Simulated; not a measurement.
# N4H12, LDA: a self-consistent calculation at fixed positions

Program: an electronic-structure code (development build), plane waves with its own PAW datasets. The cell is a known structure type with other elements put in, at an estimated volume. It was generated, and needn't be a real material.

## Input

Lengths are in Å, energies in eV and positions fractional. Keys for the starting density, mixing and convergence are left out.

```yaml
crystal:
  lattice:
    - [5.636405, 0.0, 0.0]
    - [0.0, 5.636405, 0.0]
    - [0.0, 0.0, 5.636405]
  atoms:
    - { symbol: "N", position: [0.25, 0.25, 0.25] }
    - { symbol: "N", position: [0.25, 0.75, 0.75] }
    - { symbol: "N", position: [0.75, 0.75, 0.25] }
    - { symbol: "N", position: [0.75, 0.25, 0.75] }
    - { symbol: H, position: [0.184, 0.5, 0.0] }
    - { symbol: H, position: [0.0, 0.684, 0.5] }
    - { symbol: H, position: [0.816, 0.5, 0.0] }
    - { symbol: H, position: [0.0, 0.316, 0.5] }
    - { symbol: H, position: [0.0, 0.184, 0.5] }
    - { symbol: H, position: [0.5, 0.0, 0.684] }
    - { symbol: H, position: [0.0, 0.816, 0.5] }
    - { symbol: H, position: [0.5, 0.0, 0.316] }
    - { symbol: H, position: [0.316, 0.5, 0.0] }
    - { symbol: H, position: [0.5, 0.0, 0.184] }
    - { symbol: H, position: [0.684, 0.5, 0.0] }
    - { symbol: H, position: [0.5, 0.0, 0.816] }
kpoints:
  mp_grid: { grid: [3, 3, 3], shift: [0.0, 0.0, 0.0] }
magnetization:
  spin_polarized: false
scf:
  occupations: { method: fermi_dirac }
  lower_state_search: "off"
hamiltonian:
  pseudopotentials: { kind: paw }
  xc: lda
basis:
  ecutwfc: 420
```

## Result

- Free energy: -1653.4125 eV per cell, -103.3383 eV per atom (its zero depends on the PAW datasets)
- Energy extrapolated to zero smearing: -1653.1977 eV per cell
- Valence electrons: 32
- k-points at the start of the run: 4
- Spin: not polarised

Electrons near each atom are the smooth valence density's integral over a sphere (radii in Å: N 1.02, H 0.66). The spheres may overlap, only waves up to 11 Å⁻¹ are summed, and the values aren't ionic charges.

| Atom | Electrons |
|---|---|
| N 1 | 4.10 |
| N 2 | 4.10 |
| N 3 | 4.10 |
| N 4 | 4.10 |
| H 5 | 0.72 |
| H 6 | 0.72 |
| H 7 | 0.72 |
| H 8 | 0.72 |
| H 9 | 0.72 |
| H 10 | 0.72 |
| H 11 | 0.72 |
| H 12 | 0.72 |
| H 13 | 0.72 |
| H 14 | 0.72 |
| H 15 | 0.72 |
| H 16 | 0.72 |

Long-wave Fourier components of the smooth valence density, as the integral over the cell of the density times exp(-iG·r), in electrons:

| h k l | d, Å | Re | Im |
|---|---|---|---|
| 0 1 1 | 3.986 | -2.70 | 0.00 |
| 0 1 -1 | 3.986 | -2.70 | 0.00 |
| 1 0 1 | 3.986 | -2.70 | 0.00 |
| 1 0 -1 | 3.986 | -2.70 | 0.00 |
| 1 1 0 | 3.986 | -2.70 | 0.00 |
| 1 -1 0 | 3.986 | -2.70 | 0.00 |
| 1 1 1 | 3.254 | 0.00 | 13.6 |
| 1 1 -1 | 3.254 | 0.00 | -13.6 |
| 1 -1 1 | 3.254 | 0.00 | -13.6 |
| 1 -1 -1 | 3.254 | 0.00 | 13.6 |
| 0 0 2 | 2.818 | -9.18 | 0.00 |
| 0 2 0 | 2.818 | -9.18 | 0.00 |
| 2 0 0 | 2.818 | -9.18 | 0.00 |
| 0 1 2 | 2.521 | -3.67 | 0.00 |

This state isn't known to be the ground state.
